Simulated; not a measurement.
# NaCoZr2F11, r2SCAN: a self-consistent calculation at fixed positions

Program: an electronic-structure code (development build), plane waves with its own PAW datasets. The cell is disordered. It was generated, and needn't be a real material.

## Input

Lengths are in Å, energies in eV and positions fractional. Keys for the starting density, mixing and convergence are left out.

```yaml
crystal:
  lattice:
    - [4.315474, -2.659958, 0.120626]
    - [1.903169, 7.118876, 2.115643]
    - [-1.617147, 0.666203, 6.077521]
  atoms:
    - { symbol: Na, position: [0.529231, 0.16742, 0.878618] }
    - { symbol: Co, position: [0.165792, 0.471268, 0.782769] }
    - { symbol: Zr, position: [0.783467, 0.727684, 0.82235] }
    - { symbol: Zr, position: [0.916671, 0.186267, 0.463155] }
    - { symbol: F, position: [0.44607, 0.838774, 0.419258] }
    - { symbol: F, position: [0.222469, 0.015089, 0.288692] }
    - { symbol: F, position: [0.165105, 0.572773, 0.163946] }
    - { symbol: F, position: [0.530418, 0.376661, 0.461046] }
    - { symbol: F, position: [0.434258, 0.283269, 0.204378] }
    - { symbol: F, position: [0.369085, 0.571499, 0.455399] }
    - { symbol: F, position: [0.861492, 0.668859, 0.38154] }
    - { symbol: F, position: [0.063851, 0.201765, 0.072711] }
    - { symbol: F, position: [0.383956, 0.797336, 0.023449] }
    - { symbol: F, position: [0.531986, 0.553492, 0.185435] }
    - { symbol: F, position: [0.857745, 0.930864, 0.129206] }
kpoints:
  mp_grid: { grid: [4, 3, 3], shift: [0.5, 0.0, 0.5] }
magnetization:
  spin_polarized: false
scf:
  occupations: { method: fermi_dirac }
  lower_state_search: "off"
hamiltonian:
  pseudopotentials: { kind: paw }
  xc: r2scan
basis:
  ecutwfc: 500
```

## Result

- Free energy: -23887.6047 eV per cell, -1592.5070 eV per atom (its zero depends on the PAW datasets)
- Energy extrapolated to zero smearing: -23887.3354 eV per cell
- Valence electrons: 127
- k-points at the start of the run: 18
- Spin: not polarised

Electrons near each atom are the smooth valence density's integral over a sphere (radii in Å: Na 1.40, Co 1.39, Zr 1.40, F 0.96). The spheres may overlap, only waves up to 11 Å⁻¹ are summed, and the values aren't ionic charges.

| Atom | Electrons |
|---|---|
| Na 1 | 8.16 |
| Co 2 | 15.81 |
| Zr 3 | 9.31 |
| Zr 4 | 9.34 |
| F 5 | 6.52 |
| F 6 | 6.52 |
| F 7 | 6.58 |
| F 8 | 6.61 |
| F 9 | 6.60 |
| F 10 | 6.54 |
| F 11 | 6.50 |
| F 12 | 6.62 |
| F 13 | 6.57 |
| F 14 | 6.54 |
| F 15 | 6.56 |

Long-wave Fourier components of the smooth valence density, as its integral over the cell times exp(-iG·r), in electrons:

| h k l | d, Å | Re | Im |
|---|---|---|---|
| 0 1 0 | 7.151 | -16.6 | 1.48 |
| 0 0 1 | 5.930 | 3.95 | -17.5 |
| 0 1 1 | 5.253 | 7.71 | -8.21 |
| 1 0 0 | 4.800 | -6.05 | -14.4 |
| 1 -1 0 | 4.441 | 9.93 | 15.9 |
| 1 -1 -1 | 4.286 | 8.95 | 14.6 |
| 1 0 -1 | 4.121 | 6.34 | -12.2 |
| 0 1 -1 | 4.092 | 3.21 | 10.3 |
| 1 1 0 | 3.646 | -2.11 | 11.4 |
| 0 2 0 | 3.575 | -1.34 | -8.72 |
| 0 2 1 | 3.467 | -7.50 | -1.36 |
| 1 0 1 | 3.434 | 0.59 | 2.26 |
| 1 -2 -1 | 3.350 | -12.0 | -2.79 |
| 1 -2 0 | 3.209 | 3.05 | -10.1 |

This state isn't known to be the ground state.
